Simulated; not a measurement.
# Pb2Ti2O6, PBE +U: a self-consistent calculation at fixed positions

Program: an electronic-structure code (development build), plane waves with its own PAW datasets. The cell matches entry 2107523 of the Crystallography Open Database, at 0.970 times its volume per atom.

## Input

Lengths are in Å, energies in eV and positions fractional. Keys for the starting density, mixing and convergence are left out.

```yaml
crystal:
  lattice:
    - [3.87169975, 0.0, 0.0]
    - [0.0, 3.87169975, 0.0]
    - [0.0, 0.0, 8.16425149]
  atoms:
    - { symbol: Pb, position: [0.0, 0.0, 0.0] }
    - { symbol: Pb, position: [0.0, 0.0, 0.5] }
    - { symbol: Ti, position: [0.5, 0.5, 0.26735] }
    - { symbol: Ti, position: [0.5, 0.5, 0.76735] }
    - { symbol: O, position: [0.5, 0.5, 0.051] }
    - { symbol: O, position: [0.5, 0.5, 0.551] }
    - { symbol: O, position: [0.5, 0.0, 0.3025] }
    - { symbol: O, position: [0.5, 0.0, 0.8025] }
    - { symbol: O, position: [0.0, 0.5, 0.3025] }
    - { symbol: O, position: [0.0, 0.5, 0.8025] }
kpoints:
  mp_grid: { grid: [5, 5, 3], shift: [0.5, 0.5, 0.0] }
magnetization:
  spin_polarized: false
scf:
  occupations: { method: fermi_dirac, width: 0.017 }
hamiltonian:
  pseudopotentials: { kind: paw }
  xc: pbe
  hubbard:
    projectors: all-electron-ortho-atomic
    sites: [{ species: Ti, l: d, u_eff: 6.91 }]
basis:
  ecutwfc: 420
```

## Result

- Free energy: -32213.0920 eV per cell, -3221.3092 eV per atom (its zero depends on the PAW datasets)
- Energy extrapolated to zero smearing: -32213.0920 eV per cell
- Valence electrons: 88
- k-points at the start of the run: 12
- Spin: not polarised

Electrons near each atom are the smooth valence density's integral over a sphere (radii in Å: Pb 1.40, Ti 1.40, O 0.95). The spheres may overlap, only waves up to 11 Å⁻¹ are summed, and the values aren't ionic charges.

| Atom | Electrons |
|---|---|
| Pb 1 | 11.86 |
| Pb 2 | 11.86 |
| Ti 3 | 12.02 |
| Ti 4 | 12.02 |
| O 5 | 5.75 |
| O 6 | 5.75 |
| O 7 | 5.77 |
| O 8 | 5.77 |
| O 9 | 5.77 |
| O 10 | 5.77 |

Eigenvalues of the Hubbard occupation matrices (for one spin):

- Ti 3 3d: 0.12 0.16 0.16 0.28 0.29
- Ti 4 3d: 0.12 0.16 0.16 0.28 0.29

Long-wave Fourier components of the smooth valence density, as its integral over the cell times exp(-iG·r), in electrons:

| h k l | d, Å | Re | Im |
|---|---|---|---|
| 0 0 2 | 4.082 | -5.82 | 10.1 |
| 0 1 0 | 3.872 | -8.47 | 0.00 |
| 1 0 0 | 3.872 | -8.47 | 0.00 |
| 0 1 2 | 2.809 | 20.1 | 2.27 |
| 0 1 -2 | 2.809 | 20.1 | -2.27 |
| 1 0 2 | 2.809 | 20.1 | 2.27 |
| 1 0 -2 | 2.809 | 20.1 | -2.27 |
| 1 1 0 | 2.738 | 18.1 | 0.00 |
| 1 -1 0 | 2.738 | 18.1 | 0.00 |
| 1 1 2 | 2.274 | 16.9 | -10.8 |
| 1 1 -2 | 2.274 | 16.9 | 10.8 |
| 1 -1 2 | 2.274 | 16.9 | -10.8 |
| 1 -1 -2 | 2.274 | 16.9 | 10.8 |
| 0 0 4 | 2.041 | 22.5 | -22.4 |

This state isn't known to be the ground state.
